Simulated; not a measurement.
# Pd3Ce, ωPBEh: a self-consistent calculation at fixed positions

Program: an electronic-structure code (development build), plane waves with its own PAW datasets. The cell is a known structure type with other elements put in, at an estimated volume. It was generated, and needn't be a real material.

## Input

Lengths are in Å, energies in eV and positions fractional. Keys for the starting density, mixing and convergence are left out.

```yaml
crystal:
  lattice:
    - [4.08323, 0.0, 0.0]
    - [0.0, 4.08323, 0.0]
    - [0.0, 0.0, 4.08323]
  atoms:
    - { symbol: Pd, position: [0.0, 0.5, 0.5] }
    - { symbol: Pd, position: [0.5, 0.0, 0.5] }
    - { symbol: Pd, position: [0.5, 0.5, 0.0] }
    - { symbol: Ce, position: [0.0, 0.0, 0.0] }
kpoints:
  mp_grid: { grid: [3, 3, 3], shift: [0, 0, 0] }
magnetization:
  spin_polarized: false
scf:
  occupations: { method: fermi_dirac }
hamiltonian:
  pseudopotentials: { kind: paw }
  xc: wpbeh
basis:
  ecutwfc: 420
```

## Result

The hybrid ran on the mesh above. Its free energy and density were then corrected to a 5×5×5 mesh, by adding the change that a PBE run showed between the two meshes.

- Free energy: -27495.9046 eV per cell, -6873.9761 eV per atom (its zero depends on the PAW datasets)
- Valence electrons: 66
- k-points at the start of the run: 4
- Spin: not polarised

Electrons near each atom are the smooth valence density's integral over a sphere (radii in Å: Pd 1.40, Ce 1.40). The spheres may overlap, only waves up to 11 Å⁻¹ are summed, and the values aren't ionic charges.

| Atom | Electrons |
|---|---|
| Pd 1 | 17.44 |
| Pd 2 | 17.44 |
| Pd 3 | 17.44 |
| Ce 4 | 9.41 |

Long-wave Fourier components of the smooth valence density, as its integral over the cell times exp(-iG·r), in electrons:

| h k l | d, Å | Re | Im |
|---|---|---|---|
| 0 0 1 | 4.083 | -7.35 | 0.00 |
| 0 1 0 | 4.083 | -7.35 | 0.00 |
| 1 0 0 | 4.083 | -7.35 | 0.00 |
| 0 1 1 | 2.887 | -7.19 | 0.00 |
| 0 1 -1 | 2.887 | -7.19 | 0.00 |
| 1 0 1 | 2.887 | -7.19 | 0.00 |
| 1 0 -1 | 2.887 | -7.19 | 0.00 |
| 1 1 0 | 2.887 | -7.19 | 0.00 |
| 1 -1 0 | 2.887 | -7.19 | 0.00 |
| 1 1 1 | 2.357 | 30.1 | 0.00 |
| 1 1 -1 | 2.357 | 30.1 | 0.00 |
| 1 -1 1 | 2.357 | 30.1 | 0.00 |
| 1 -1 -1 | 2.357 | 30.1 | 0.00 |
| 0 0 2 | 2.042 | 24.4 | 0.00 |

This state isn't known to be the ground state.
